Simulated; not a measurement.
# Te8Nb6, a composed functional: a self-consistent calculation at fixed positions

Program: an electronic-structure code (development build), plane waves with its own PAW datasets. The cell is a known structure type with other elements put in, then strained and with its atoms displaced. It was generated, and needn't be a real material.

## Input

Lengths are in Å, energies in eV and positions fractional. Keys for the starting density, mixing and convergence are left out.

```yaml
crystal:
  lattice:
    - [-4.561948, 4.597398, 4.503022]
    - [4.547296, -4.661291, 4.552264]
    - [4.403142, 4.502484, -4.566916]
  atoms:
    - { symbol: Te, position: [0.201105, 0.178998, 0.19586] }
    - { symbol: Te, position: [0.833181, 0.49243, 0.011244] }
    - { symbol: Te, position: [0.472966, 0.986587, 0.322566] }
    - { symbol: Te, position: [0.020247, 0.844578, 0.493014] }
    - { symbol: Te, position: [0.365095, 0.521024, 0.011492] }
    - { symbol: Te, position: [0.651953, 0.669073, 0.632562] }
    - { symbol: Te, position: [0.986601, 0.338116, 0.502695] }
    - { symbol: Te, position: [0.489743, 0.988915, 0.847326] }
    - { symbol: Nb, position: [0.25818, 0.623829, 0.395616] }
    - { symbol: Nb, position: [0.335519, 0.241444, 0.614145] }
    - { symbol: Nb, position: [0.73859, 0.872511, 0.119007] }
    - { symbol: Nb, position: [0.097309, 0.708735, 0.883642] }
    - { symbol: Nb, position: [0.644133, 0.423871, 0.281235] }
    - { symbol: Nb, position: [0.881313, 0.12003, 0.754601] }
kpoints:
  mp_grid: { grid: [3, 3, 3], shift: [0.5, 0.5, 0.0] }
magnetization:
  spin_polarized: false
scf:
  occupations: { method: fermi_dirac }
  lower_state_search: "off"
hamiltonian:
  pseudopotentials: { kind: paw }
  xc: { exchange: rpbe, correlation: vwn5 }
basis:
  ecutwfc: 420
```

## Result

- Free energy: -84015.2485 eV per cell, -6001.0892 eV per atom (its zero depends on the PAW datasets)
- Energy extrapolated to zero smearing: -84014.8634 eV per cell
- Valence electrons: 206
- k-points at the start of the run: 14
- Spin: not polarised

Electrons near each atom are the smooth valence density's integral over a sphere (radii in Å: Te 1.40, Nb 1.40). The spheres may overlap, only waves up to 11 Å⁻¹ are summed, and the values aren't ionic charges.

| Atom | Electrons |
|---|---|
| Te 1 | 14.19 |
| Te 2 | 14.18 |
| Te 3 | 14.16 |
| Te 4 | 14.21 |
| Te 5 | 14.21 |
| Te 6 | 14.27 |
| Te 7 | 14.19 |
| Te 8 | 14.16 |
| Nb 9 | 11.11 |
| Nb 10 | 11.13 |
| Nb 11 | 11.07 |
| Nb 12 | 11.10 |
| Nb 13 | 11.18 |
| Nb 14 | 11.02 |

Long-wave Fourier components of the smooth valence density, as its integral over the cell times exp(-iG·r), in electrons:

| h k l | d, Å | Re | Im |
|---|---|---|---|
| 1 -1 0 | 6.493 | 1.63 | 0.43 |
| 0 1 -1 | 6.463 | -1.23 | 0.37 |
| 1 0 -1 | 6.375 | -2.60 | -0.40 |
| 1 0 0 | 6.372 | -2.77 | -3.81 |
| 0 1 0 | 6.352 | -4.39 | 5.30 |
| 0 0 1 | 6.269 | -5.50 | -5.68 |
| 1 -1 1 | 4.548 | -12.1 | -2.04 |
| 1 1 -1 | 4.527 | 1.68 | 4.60 |
| 1 -1 -1 | 4.473 | 0.24 | 4.18 |
| 1 -2 1 | 3.760 | 14.2 | 4.20 |
| 2 -1 0 | 3.729 | 4.98 | -3.28 |
| 0 2 -1 | 3.727 | 15.2 | 4.46 |
| 1 -2 0 | 3.717 | -13.1 | 7.28 |
| 2 -1 -1 | 3.709 | 14.3 | 1.16 |

This state isn't known to be the ground state.
